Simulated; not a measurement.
# NiF6Pd, PBE: a self-consistent calculation at fixed positions

Program: an electronic-structure code (development build), plane waves with its own PAW datasets. The cell is a known structure type with other elements put in, then strained and with its atoms displaced. It was generated, and needn't be a real material.

## Input

Lengths are in Å, energies in eV and positions fractional. Keys for the starting density, mixing and convergence are left out.

```yaml
crystal:
  lattice:
    - [4.767236, -0.002592, -0.003903]
    - [-2.385863, 4.397397, -0.107446]
    - [-2.387976, 1.349822, 4.604362]
  atoms:
    - { symbol: Ni, position: [0.489324, 0.517967, 0.474751] }
    - { symbol: F, position: [0.256976, 0.087167, 0.754758] }
    - { symbol: F, position: [0.873396, 0.368525, 0.754892] }
    - { symbol: F, position: [0.630654, 0.749108, 0.763759] }
    - { symbol: F, position: [0.769026, 0.888162, 0.256963] }
    - { symbol: F, position: [0.145331, 0.660126, 0.249213] }
    - { symbol: F, position: [0.384635, 0.282154, 0.240874] }
    - { symbol: Pd, position: [0.024977, 0.003429, 0.027422] }
kpoints:
  mp_grid: { grid: [5, 4, 4], shift: [0.5, 0.5, 0.0] }
magnetization:
  spin_polarized: false
scf:
  occupations: { method: fermi_dirac }
  lower_state_search: "off"
hamiltonian:
  pseudopotentials: { kind: paw }
  xc: pbe
basis:
  ecutwfc: 420
```

## Result

- Free energy: -17656.3204 eV per cell, -2207.0401 eV per atom (its zero depends on the PAW datasets)
- Energy extrapolated to zero smearing: -17656.2182 eV per cell
- Valence electrons: 78
- k-points at the start of the run: 40
- Spin: not polarised

Electrons near each atom are the smooth valence density's integral over a sphere (radii in Å: Ni 1.38, F 0.96, Pd 1.40). The spheres may overlap, only waves up to 11 Å⁻¹ are summed, and the values aren't ionic charges.

| Atom | Electrons |
|---|---|
| Ni 1 | 18.08 |
| F 2 | 6.64 |
| F 3 | 6.66 |
| F 4 | 6.67 |
| F 5 | 6.74 |
| F 6 | 6.80 |
| F 7 | 6.77 |
| Pd 8 | 18.15 |

Long-wave Fourier components of the smooth valence density, as its integral over the cell times exp(-iG·r), in electrons:

| h k l | d, Å | Re | Im |
|---|---|---|---|
| 0 0 1 | 4.635 | -0.05 | -4.78 |
| 0 1 0 | 4.250 | 0.08 | 2.97 |
| 1 -1 -1 | 3.989 | -2.02 | 1.94 |
| 1 0 0 | 3.982 | -1.77 | -3.16 |
| 0 1 1 | 3.632 | 31.2 | -1.15 |
| 1 0 -1 | 3.628 | 31.9 | -1.27 |
| 1 -1 0 | 3.626 | 31.2 | -0.21 |
| 0 1 -1 | 2.795 | 18.8 | -2.77 |
| 1 -1 -2 | 2.647 | 19.7 | 0.96 |
| 1 0 1 | 2.642 | 16.9 | -0.67 |
| 1 -2 -1 | 2.496 | 3.70 | 0.46 |
| 1 1 0 | 2.494 | 12.3 | -1.63 |
| 2 -1 -1 | 2.384 | 8.45 | 1.22 |
| 1 0 -2 | 2.344 | -1.03 | 4.70 |

This state isn't known to be the ground state.
